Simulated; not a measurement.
# SmO, r2SCAN: a self-consistent calculation at fixed positions

Program: an electronic-structure code (development build), plane waves with its own PAW datasets. The cell matches entry 9008717 of the Crystallography Open Database, at 0.986 times its volume per atom.

## Input

Lengths are in Å, energies in eV and positions fractional. Keys for the starting density, mixing and convergence are left out.

```yaml
crystal:
  lattice:
    - [0.0, 2.48218574, 2.48218574]
    - [2.48218574, 0.0, 2.48218574]
    - [2.48218574, 2.48218574, 0.0]
  atoms:
    - { symbol: Sm, position: [0.0, 0.0, 0.0] }
    - { symbol: O, position: [0.5, 0.5, 0.5] }
kpoints:
  mp_grid: { grid: [6, 6, 6], shift: [0.0, 0.0, 0.0] }
magnetization:
  spin_polarized: false
scf:
  occupations: { method: fermi_dirac }
  lower_state_search: standard
hamiltonian:
  pseudopotentials: { kind: paw }
  xc: r2scan
basis:
  ecutwfc: 500
```

## Result

- Free energy: -8825.3443 eV per cell, -4412.6721 eV per atom (its zero depends on the PAW datasets)
- Energy extrapolated to zero smearing: -8825.2930 eV per cell
- Valence electrons: 22
- k-points at the start of the run: 112 (the crystal's symmetry wasn't imposed)
- Spin: not polarised

Electrons near each atom are the smooth valence density's integral over a sphere (radii in Å: Sm 1.40, O 0.95). The spheres may overlap, only waves up to 11 Å⁻¹ are summed, and the values aren't ionic charges.

| Atom | Electrons |
|---|---|
| Sm 1 | 13.87 |
| O 2 | 5.70 |

Long-wave Fourier components of the smooth valence density, as its integral over the cell times exp(-iG·r), in electrons:

| h k l | d, Å | Re | Im |
|---|---|---|---|
| 0 0 1 | 2.866 | 3.95 | 0.00 |
| 0 1 0 | 2.866 | 3.96 | 0.00 |
| 1 0 0 | 2.866 | 3.95 | 0.00 |
| 1 1 1 | 2.866 | 3.95 | 0.00 |
| 0 1 1 | 2.482 | 11.0 | 0.00 |
| 1 0 1 | 2.482 | 11.0 | 0.00 |
| 1 1 0 | 2.482 | 11.0 | 0.00 |
| 0 1 -1 | 1.755 | 6.35 | 0.00 |
| 1 0 -1 | 1.755 | 6.36 | 0.00 |
| 1 1 2 | 1.755 | 6.36 | 0.00 |
| 1 2 1 | 1.755 | 6.35 | 0.00 |
| 1 -1 0 | 1.755 | 6.35 | 0.00 |
| 2 1 1 | 1.755 | 6.36 | 0.00 |
| 0 1 2 | 1.497 | 0.87 | 0.00 |

This state isn't known to be the ground state.
